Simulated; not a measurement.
# Ag2Cd2, a composed functional: a self-consistent calculation at fixed positions

Program: an electronic-structure code (development build), plane waves with its own PAW datasets. The cell is strained, with displaced atoms. It was generated, and needn't be a real material.

## Input

Lengths are in Å, energies in eV and positions fractional. Keys for the starting density, mixing and convergence are left out.

```yaml
crystal:
  lattice:
    - [3.310445, -0.011679, -3.320271]
    - [0.019219, 3.362085, 0.030898]
    - [3.293135, 0.050117, 3.302961]
  atoms:
    - { symbol: Ag, position: [0.948358, 0.96501, 0.046398] }
    - { symbol: Ag, position: [0.500526, 0.885769, 0.510023] }
    - { symbol: Cd, position: [0.013971, 0.453798, 0.493132] }
    - { symbol: Cd, position: [0.466865, 0.447503, 0.994405] }
kpoints:
  mp_grid: { grid: [2, 3, 2], shift: [0, 0, 0] }
magnetization:
  spin_polarized: false
scf:
  occupations: { method: fermi_dirac }
hamiltonian:
  pseudopotentials: { kind: paw }
  xc:
    exchange: pbe
    correlation: pbe
    exx: { coeff: 0.479, omega: 0.191 }
basis:
  ecutwfc: 420
```

## Result

The hybrid ran on the mesh above. Its free energy and density were then corrected to a 4×5×4 mesh, by adding the change that a PBE run showed between the two meshes.

- Free energy: -31716.9634 eV per cell, -7929.2409 eV per atom (its zero depends on the PAW datasets)
- Valence electrons: 78
- k-points at the start of the run: 8
- Spin: not polarised

Electrons near each atom are the smooth valence density's integral over a sphere (radii in Å: Ag 1.40, Cd 1.40). The spheres may overlap, only waves up to 11 Å⁻¹ are summed, and the values aren't ionic charges.

| Atom | Electrons |
|---|---|
| Ag 1 | 18.18 |
| Ag 2 | 18.19 |
| Cd 3 | 18.83 |
| Cd 4 | 18.81 |

Long-wave Fourier components of the smooth valence density, as its integral over the cell times exp(-iG·r), in electrons:

| h k l | d, Å | Re | Im |
|---|---|---|---|
| 1 0 0 | 4.689 | -0.53 | 0.19 |
| 0 0 1 | 4.663 | -0.64 | -3.71 |
| 0 1 0 | 3.361 | -3.89 | 3.17 |
| 1 0 -1 | 3.311 | -3.76 | 8.07 |
| 1 0 1 | 3.302 | -1.17 | -3.27 |
| 0 1 1 | 2.755 | 2.56 | -8.48 |
| 1 -1 0 | 2.738 | 3.68 | 12.2 |
| 1 1 0 | 2.726 | -0.33 | 2.29 |
| 0 1 -1 | 2.700 | 2.05 | -3.08 |
| 1 -1 -1 | 2.381 | 38.9 | -8.64 |
| 1 1 1 | 2.369 | 38.2 | 17.5 |
| 2 0 0 | 2.344 | 39.2 | 8.61 |
| 1 -1 1 | 2.342 | 38.5 | -13.6 |
| 1 1 -1 | 2.337 | 34.5 | 21.6 |

This state isn't known to be the ground state.
